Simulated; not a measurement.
# Nb5Pd2O9, a composed functional +U: a self-consistent calculation at fixed positions

Program: an electronic-structure code (development build), plane waves with its own PAW datasets. The cell is a known structure type with other elements put in, at an estimated volume. It was generated, and needn't be a real material.

## Input

Lengths are in Å, energies in eV and positions fractional. Keys for the starting density, mixing and convergence are left out.

```yaml
crystal:
  lattice:
    - [3.867885, 0.0, 0.0]
    - [0.0, 3.867885, 0.0]
    - [0.0, 0.0, 11.249923]
  atoms:
    - { symbol: Nb, position: [0.0, 0.5, 0.5] }
    - { symbol: Nb, position: [0.5, 0.0, 0.5] }
    - { symbol: Nb, position: [0.5, 0.5, 0.3346] }
    - { symbol: Nb, position: [0.5, 0.5, 0.6654] }
    - { symbol: Nb, position: [0.5, 0.5, 0.0] }
    - { symbol: Pd, position: [0.0, 0.0, 0.169] }
    - { symbol: Pd, position: [0.0, 0.0, 0.831] }
    - { symbol: O, position: [0.0, 0.0, 0.5] }
    - { symbol: O, position: [0.0, 0.5, 0.3218] }
    - { symbol: O, position: [0.5, 0.0, 0.3218] }
    - { symbol: O, position: [0.0, 0.5, 0.6782] }
    - { symbol: O, position: [0.5, 0.0, 0.6782] }
    - { symbol: O, position: [0.5, 0.5, 0.1591] }
    - { symbol: O, position: [0.5, 0.5, 0.8409] }
    - { symbol: O, position: [0.0, 0.5, 0.0] }
    - { symbol: O, position: [0.5, 0.0, 0.0] }
kpoints:
  mp_grid: { grid: [5, 5, 2], shift: [0.0, 0.0, 0.5] }
magnetization:
  spin_polarized: false
scf:
  occupations: { method: fermi_dirac }
  lower_state_search: "off"
hamiltonian:
  pseudopotentials: { kind: paw }
  xc: { exchange: slater, correlation: pbe }
  hubbard:
    projectors: all-electron-ortho-atomic
    sites:
      - { species: Nb, l: d, u_eff: 1.14 }
      - { species: Pd, l: d, u_eff: 3.7 }
basis:
  ecutwfc: 420
```

## Result

- Free energy: -40491.9285 eV per cell, -2530.7455 eV per atom (its zero depends on the PAW datasets)
- Energy extrapolated to zero smearing: -40491.7384 eV per cell
- Valence electrons: 155
- k-points at the start of the run: 6
- Spin: not polarised

Electrons near each atom are the smooth valence density's integral over a sphere (radii in Å: Nb 1.40, Pd 1.40, O 0.95). The spheres may overlap, only waves up to 11 Å⁻¹ are summed, and the values aren't ionic charges.

| Atom | Electrons |
|---|---|
| Nb 1 | 12.83 |
| Nb 2 | 12.83 |
| Nb 3 | 12.67 |
| Nb 4 | 12.67 |
| Nb 5 | 13.15 |
| Pd 6 | 16.99 |
| Pd 7 | 16.99 |
| O 8 | 6.03 |
| O 9 | 5.83 |
| O 10 | 5.83 |
| O 11 | 5.83 |
| O 12 | 5.83 |
| O 13 | 5.79 |
| O 14 | 5.79 |
| O 15 | 5.70 |
| O 16 | 5.70 |

Eigenvalues of the Hubbard occupation matrices (for one spin):

- Nb 1 4d: 0.27 0.32 0.46 0.50 0.56
- Nb 2 4d: 0.27 0.32 0.46 0.50 0.56
- Nb 3 4d: 0.28 0.34 0.37 0.41 0.41
- Nb 4 4d: 0.28 0.34 0.37 0.41 0.41
- Nb 5 4d: 0.29 0.32 0.32 0.36 0.38
- Pd 6 4d: 0.90 0.90 0.95 0.95 0.98
- Pd 7 4d: 0.90 0.90 0.95 0.95 0.98

Long-wave Fourier components of the smooth valence density, as its integral over the cell times exp(-iG·r), in electrons:

| h k l | d, Å | Re | Im |
|---|---|---|---|
| 0 0 1 | 11.250 | -5.75 | 0.00 |
| 0 0 2 | 5.625 | 3.19 | 0.00 |
| 0 1 0 | 3.868 | -3.11 | 0.00 |
| 1 0 0 | 3.868 | -3.11 | 0.00 |
| 0 0 3 | 3.750 | -5.00 | 0.00 |
| 0 1 1 | 3.658 | 3.30 | 0.00 |
| 0 1 -1 | 3.658 | 3.30 | 0.00 |
| 1 0 1 | 3.658 | 3.30 | 0.00 |
| 1 0 -1 | 3.658 | 3.30 | 0.00 |
| 0 1 2 | 3.187 | -4.92 | 0.00 |
| 0 1 -2 | 3.187 | -4.92 | 0.00 |
| 1 0 2 | 3.187 | -4.92 | 0.00 |
| 1 0 -2 | 3.187 | -4.92 | 0.00 |
| 0 0 4 | 2.812 | 5.61 | 0.00 |

This state isn't known to be the ground state.
